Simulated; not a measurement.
# Rb2O6Pt, r2SCAN: a self-consistent calculation at fixed positions

Program: an electronic-structure code (development build), plane waves with its own PAW datasets. The cell is a known structure type with other elements put in, at an estimated volume, with no exact symmetry. It was generated, and needn't be a real material.

## Input

Lengths are in Å, energies in eV and positions fractional. Keys for the starting density, mixing and convergence are left out.

```yaml
crystal:
  lattice:
    - [-0.25130764, 4.17304161, 4.00496478]
    - [4.05011784, -0.22590327, 3.97956141]
    - [4.1500655, 4.24758589, -0.32585093]
  atoms:
    - { symbol: Rb, position: [0.248097, 0.342864, 0.235479] }
    - { symbol: Rb, position: [0.755293, 0.769086, 0.729018] }
    - { symbol: O, position: [0.232091, 0.269161, 0.761598] }
    - { symbol: O, position: [0.744339, 0.776988, 0.255989] }
    - { symbol: O, position: [0.812746, 0.27766, 0.196289] }
    - { symbol: O, position: [0.217126, 0.717432, 0.801429] }
    - { symbol: O, position: [0.271682, 0.713924, 0.23163] }
    - { symbol: O, position: [0.787155, 0.244911, 0.782279] }
    - { symbol: Pt, position: [0.995837, 0.028211, 0.959557] }
kpoints:
  mp_grid: { grid: [4, 4, 4], shift: [0.0, 0.0, 0.5] }
magnetization:
  spin_polarized: false
scf:
  occupations: { method: fermi_dirac }
  lower_state_search: "off"
hamiltonian:
  pseudopotentials: { kind: paw }
  xc: r2scan
basis:
  ecutwfc: 500
```

## Result

- Free energy: -22487.3270 eV per cell, -2498.5919 eV per atom (its zero depends on the PAW datasets)
- Energy extrapolated to zero smearing: -22487.1296 eV per cell
- Valence electrons: 72
- k-points at the start of the run: 32
- Spin: not polarised

Electrons near each atom are the smooth valence density's integral over a sphere (radii in Å: Rb 1.40, O 0.95, Pt 1.40). The spheres may overlap, only waves up to 11 Å⁻¹ are summed, and the values aren't ionic charges.

| Atom | Electrons |
|---|---|
| Rb 1 | 7.59 |
| Rb 2 | 7.49 |
| O 3 | 5.43 |
| O 4 | 5.34 |
| O 5 | 5.39 |
| O 6 | 5.42 |
| O 7 | 5.36 |
| O 8 | 5.73 |
| Pt 9 | 17.62 |

Long-wave Fourier components of the smooth valence density, as its integral over the cell times exp(-iG·r), in electrons:

| h k l | d, Å | Re | Im |
|---|---|---|---|
| 0 0 1 | 5.081 | 19.1 | 3.46 |
| 1 0 0 | 4.960 | 18.6 | -0.02 |
| 0 1 0 | 4.912 | 8.38 | -1.63 |
| 1 1 1 | 4.576 | 18.3 | 0.40 |
| 1 0 1 | 4.312 | 12.0 | 4.09 |
| 0 1 1 | 4.212 | 12.0 | 2.28 |
| 1 1 0 | 4.136 | 11.4 | 1.47 |
| 0 1 -1 | 3.100 | 7.49 | -9.01 |
| 1 0 -1 | 3.086 | 11.8 | -5.14 |
| 1 -1 0 | 3.075 | 9.76 | 10.6 |
| 1 1 2 | 2.955 | 9.78 | 2.67 |
| 2 1 1 | 2.882 | 8.82 | 0.77 |
| 1 2 1 | 2.833 | 7.42 | -1.67 |
| 1 -1 1 | 2.647 | 7.31 | 5.33 |

This state isn't known to be the ground state.
